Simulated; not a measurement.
# SnLiPd2, PBE: a self-consistent calculation at fixed positions

Program: an electronic-structure code (development build), plane waves with its own PAW datasets. The cell is strained, with displaced atoms. It was generated, and needn't be a real material.

## Input

Lengths are in Å, energies in eV and positions fractional. Keys for the starting density, mixing and convergence are left out.

```yaml
crystal:
  lattice:
    - [-0.021981, 3.203957, 3.173262]
    - [3.206875, 0.00514, 3.146141]
    - [3.234167, 3.204129, -0.022152]
  atoms:
    - { symbol: Sn, position: [0.985369, 0.975686, 0.030315] }
    - { symbol: Li, position: [0.511742, 0.483322, 0.51452] }
    - { symbol: Pd, position: [0.247722, 0.240011, 0.240591] }
    - { symbol: Pd, position: [0.762215, 0.766081, 0.740509] }
kpoints:
  mp_grid: { grid: [5, 5, 5], shift: [0.5, 0.0, 0.5] }
magnetization:
  spin_polarized: false
scf:
  occupations: { method: fermi_dirac }
  lower_state_search: "off"
hamiltonian:
  pseudopotentials: { kind: paw }
  xc: pbe
basis:
  ecutwfc: 420
```

## Result

- Free energy: -20177.0626 eV per cell, -5044.2657 eV per atom (its zero depends on the PAW datasets)
- Energy extrapolated to zero smearing: -20177.0317 eV per cell
- Valence electrons: 53
- k-points at the start of the run: 63
- Spin: not polarised

Electrons near each atom are the smooth valence density's integral over a sphere (radii in Å: Sn 1.40, Li 1.40, Pd 1.40). The spheres may overlap, only waves up to 11 Å⁻¹ are summed, and the values aren't ionic charges.

| Atom | Electrons |
|---|---|
| Sn 1 | 12.37 |
| Li 2 | 2.90 |
| Pd 3 | 17.29 |
| Pd 4 | 17.30 |

Long-wave Fourier components of the smooth valence density, as its integral over the cell times exp(-iG·r), in electrons:

| h k l | d, Å | Re | Im |
|---|---|---|---|
| 0 0 1 | 3.715 | 7.27 | -1.61 |
| 1 0 0 | 3.715 | 8.64 | 1.00 |
| 1 1 1 | 3.681 | 3.96 | 0.61 |
| 0 1 0 | 3.673 | 9.48 | 1.18 |
| 0 1 1 | 3.231 | -14.0 | -1.30 |
| 1 0 1 | 3.201 | -14.0 | -1.88 |
| 1 1 0 | 3.171 | -13.9 | 3.37 |
| 1 0 -1 | 2.281 | 25.1 | 0.14 |
| 1 1 2 | 2.276 | 25.1 | 0.13 |
| 1 -1 0 | 2.272 | 25.3 | -0.86 |
| 2 1 1 | 2.255 | 24.7 | 0.29 |
| 0 1 -1 | 2.251 | 24.5 | 0.98 |
| 1 2 1 | 2.246 | 24.5 | 1.14 |
| 0 1 2 | 1.952 | 2.27 | -1.15 |

This state isn't known to be the ground state.
